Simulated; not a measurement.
# SmBa2SbO6, PBE +U: a self-consistent calculation at fixed positions

Program: an electronic-structure code (development build), plane waves with its own PAW datasets. The cell is disordered. It was generated, and needn't be a real material.

## Input

Lengths are in Å, energies in eV and positions fractional. Keys for the starting density, mixing and convergence are left out.

```yaml
crystal:
  lattice:
    - [6.534385, -0.228658, -0.078097]
    - [-0.276712, 4.99917, -0.199273]
    - [-0.075797, -0.157113, 5.313714]
  atoms:
    - { symbol: Sm, position: [0.713992, 0.880149, 0.749007] }
    - { symbol: Ba, position: [0.187413, 0.652235, 0.888589] }
    - { symbol: Ba, position: [0.83001, 0.317828, 0.286394] }
    - { symbol: Sb, position: [0.217816, 0.125954, 0.540127] }
    - { symbol: O, position: [0.970672, 0.83418, 0.357808] }
    - { symbol: O, position: [0.553588, 0.492215, 0.98441] }
    - { symbol: O, position: [0.383372, 0.086679, 0.150358] }
    - { symbol: O, position: [0.358902, 0.721824, 0.396393] }
    - { symbol: O, position: [0.515581, 0.29294, 0.704401] }
    - { symbol: O, position: [0.53914, 0.822263, 0.168967] }
  symmetry: { detect: false, time_reversal: true }
kpoints:
  mp_grid: { grid: [3, 4, 4], shift: [0.0, 0.5, 0.0] }
magnetization:
  spin_polarized: true
scf:
  occupations: { method: fermi_dirac, width: 0.0244 }
  lower_state_search: "off"
hamiltonian:
  pseudopotentials: { kind: paw }
  xc: pbe
  hubbard:
    projectors: all-electron-ortho-atomic
    sites: [{ species: Sm, l: f, u_eff: 7.3 }]
basis:
  ecutwfc: 420
```

## Result

- Free energy: -30024.7060 eV per cell, -3002.4706 eV per atom (its zero depends on the PAW datasets)
- Energy extrapolated to zero smearing: -30024.7035 eV per cell
- Valence electrons: 87
- k-points at the start of the run: 24
- Spin: collinear
- Total spin moment of the cell: about -5.1 μB

Electrons near each atom are the smooth valence density's integral over a sphere (radii in Å: Sm 1.40, Ba 1.40, Sb 1.40, O 0.95). The spheres may overlap, only waves up to 11 Å⁻¹ are summed, and the values aren't ionic charges. The spin moments are the program's own, from other spheres that don't overlap.

| Atom | Electrons | Spin moment, μB |
|---|---|---|
| Sm 1 | 13.84 | -5.75 |
| Ba 2 | 7.45 | -0.01 |
| Ba 3 | 7.43 | -0.01 |
| Sb 4 | 13.11 | -0.02 |
| O 5 | 5.57 | 0.04 |
| O 6 | 5.47 | 0.10 |
| O 7 | 5.43 | 0.14 |
| O 8 | 5.43 | 0.32 |
| O 9 | 5.54 | 0.07 |
| O 10 | 5.44 | 0.31 |

Eigenvalues of the Hubbard occupation matrices (spin up; spin down):

- Sm 1 4f: 0.00 0.00 0.00 0.00 0.00 0.00 0.00; 0.00 0.98 0.99 0.99 0.99 0.99 0.99

Long-wave Fourier components of the smooth valence density, as its integral over the cell times exp(-iG·r), in electrons:

| h k l | d, Å | Re | Im |
|---|---|---|---|
| 1 0 0 | 6.509 | -12.6 | -3.32 |
| 0 0 1 | 5.301 | -6.47 | 2.35 |
| 0 1 0 | 4.978 | 13.0 | 5.95 |
| 1 0 -1 | 4.176 | -5.55 | 11.4 |
| 1 -1 0 | 4.141 | 7.53 | -1.66 |
| 1 0 1 | 4.049 | -14.3 | 4.85 |
| 1 1 0 | 3.790 | -4.41 | -1.42 |
| 0 1 -1 | 3.765 | -11.2 | 4.97 |
| 0 1 1 | 3.507 | -9.06 | 6.78 |
| 1 -1 1 | 3.327 | -9.78 | 14.7 |
| 2 0 0 | 3.255 | -6.00 | -2.63 |
| 1 -1 -1 | 3.204 | -3.30 | -6.64 |
| 1 1 -1 | 3.195 | 15.4 | 10.2 |
| 1 1 1 | 2.983 | -11.3 | -0.77 |

This state isn't known to be the ground state. An open f shell has many self-consistent states, and a run often ends in a higher one.
